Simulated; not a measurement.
# TlVO3, a composed functional: a self-consistent calculation at fixed positions

Program: an electronic-structure code (development build), plane waves with its own PAW datasets. The cell is a known structure type with other elements put in, at an estimated volume. It was generated, and needn't be a real material.

## Input

Lengths are in Å, energies in eV and positions fractional. Keys for the starting density, mixing and convergence are left out.

```yaml
crystal:
  lattice:
    - [3.81355639, 0.0, 0.0]
    - [0.0, 3.81355639, 0.0]
    - [0.0, 0.0, 4.70602066]
  atoms:
    - { symbol: Tl, position: [0.0, 0.0, 0.0] }
    - { symbol: V, position: [0.5, 0.5, 0.5674], spin: 2.0 }
    - { symbol: O, position: [0.5, 0.5, 0.2102] }
    - { symbol: O, position: [0.5, 0.0, 0.6915] }
    - { symbol: O, position: [0.0, 0.5, 0.6915] }
kpoints:
  mp_grid: { grid: [5, 5, 4], shift: [0, 0, 0] }
magnetization:
  spin_polarized: true
scf:
  occupations: { method: fermi_dirac, width: 0.0533 }
hamiltonian:
  pseudopotentials: { kind: paw }
  xc:
    exchange: pbe
    correlation: pbe
    exx: { coeff: 0.331, omega: 0.269 }
basis:
  ecutwfc: 420
```

## Result

- Free energy: -16061.3181 eV per cell, -3212.2636 eV per atom (its zero depends on the PAW datasets)
- Energy extrapolated to zero smearing: -16061.3154 eV per cell
- Valence electrons: 44
- k-points at the start of the run: 18
- Spin: collinear
- Total spin moment of the cell: about 0.1 μB

Electrons near each atom are the smooth valence density's integral over a sphere (radii in Å: Tl 1.40, V 1.40, O 0.95). The spheres may overlap, only waves up to 11 Å⁻¹ are summed, and the values aren't ionic charges. The spin moments are the program's own, from other spheres that don't overlap.

| Atom | Electrons | Spin moment, μB |
|---|---|---|
| Tl 1 | 11.12 | -0.17 |
| V 2 | 13.20 | 0.69 |
| O 3 | 5.69 | -0.14 |
| O 4 | 5.71 | -0.12 |
| O 5 | 5.71 | -0.12 |

Long-wave Fourier components of the smooth valence density, as the integral over the cell of the density times exp(-iG·r), in electrons:

| h k l | d, Å | Re | Im |
|---|---|---|---|
| 0 0 1 | 4.706 | -2.34 | 9.09 |
| 0 1 0 | 3.814 | -5.85 | 0.00 |
| 1 0 0 | 3.814 | -5.85 | 0.00 |
| 0 1 1 | 2.963 | 13.1 | 1.04 |
| 0 1 -1 | 2.963 | 13.1 | -1.04 |
| 1 0 1 | 2.963 | 13.1 | 1.04 |
| 1 0 -1 | 2.963 | 13.1 | -1.04 |
| 1 1 0 | 2.697 | 9.35 | 0.00 |
| 1 -1 0 | 2.697 | 9.35 | 0.00 |
| 0 0 2 | 2.353 | 0.87 | -11.8 |
| 1 1 1 | 2.340 | 2.53 | -7.73 |
| 1 1 -1 | 2.340 | 2.53 | 7.73 |
| 1 -1 1 | 2.340 | 2.53 | -7.73 |
| 1 -1 -1 | 2.340 | 2.53 | 7.73 |

This state isn't known to be the ground state. A hybrid can settle in a wrong state on a partly filled d or f shell, so these values are doubtful.
